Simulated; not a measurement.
# Ag2P2Yb, PBE: a self-consistent calculation at fixed positions

Program: an electronic-structure code (development build), plane waves with its own PAW datasets. The cell is a known structure type with other elements put in, then strained and with its atoms displaced. It was generated, and needn't be a real material.

## Input

Lengths are in Å, energies in eV and positions fractional. Keys for the starting density, mixing and convergence are left out.

```yaml
crystal:
  lattice:
    - [2.115633, 3.647994, 0.001486]
    - [-2.108469, 3.643858, -0.004102]
    - [0.00934, -0.002524, 7.048979]
  atoms:
    - { symbol: Ag, position: [0.312465, 0.347483, 0.637595] }
    - { symbol: Ag, position: [0.686628, 0.649388, 0.35897] }
    - { symbol: P, position: [0.324474, 0.333811, 0.248433] }
    - { symbol: P, position: [0.653534, 0.678384, 0.745743] }
    - { symbol: Yb, position: [0.998075, 0.990254, 0.004431] }
kpoints:
  mp_grid: { grid: [5, 5, 3], shift: [0.5, 0.5, 0.5] }
magnetization:
  spin_polarized: false
scf:
  occupations: { method: fermi_dirac }
  lower_state_search: "off"
hamiltonian:
  pseudopotentials: { kind: paw }
  xc: pbe
basis:
  ecutwfc: 420
```

## Result

- Free energy: -30489.4099 eV per cell, -6097.8820 eV per atom (its zero depends on the PAW datasets)
- Energy extrapolated to zero smearing: -30489.3127 eV per cell
- Valence electrons: 72
- k-points at the start of the run: 38
- Spin: not polarised

Electrons near each atom are the smooth valence density's integral over a sphere (radii in Å: Ag 1.40, P 1.39, Yb 1.40). The spheres may overlap, only waves up to 11 Å⁻¹ are summed, and the values aren't ionic charges.

| Atom | Electrons |
|---|---|
| Ag 1 | 18.09 |
| Ag 2 | 18.10 |
| P 3 | 4.49 |
| P 4 | 4.46 |
| Yb 5 | 21.92 |

Long-wave Fourier components of the smooth valence density, as its integral over the cell times exp(-iG·r), in electrons:

| h k l | d, Å | Re | Im |
|---|---|---|---|
| 0 0 1 | 7.049 | -0.51 | -0.86 |
| 1 0 0 | 3.658 | 4.60 | 0.00 |
| 0 1 0 | 3.652 | -0.86 | 1.04 |
| 1 1 0 | 3.646 | 0.51 | 1.07 |
| 0 0 2 | 3.525 | 8.02 | -1.29 |
| 1 0 1 | 3.250 | 38.9 | -0.25 |
| 0 1 -1 | 3.246 | 14.0 | 1.32 |
| 1 0 -1 | 3.244 | 8.32 | 0.96 |
| 1 1 -1 | 3.239 | 39.7 | 1.74 |
| 0 1 1 | 3.239 | 39.9 | 1.20 |
| 1 1 1 | 3.237 | 12.2 | 0.76 |
| 1 0 2 | 2.541 | -2.59 | -0.96 |
| 0 1 -2 | 2.539 | 35.5 | 1.40 |
| 1 0 -2 | 2.536 | 37.2 | 0.64 |

This state isn't known to be the ground state.
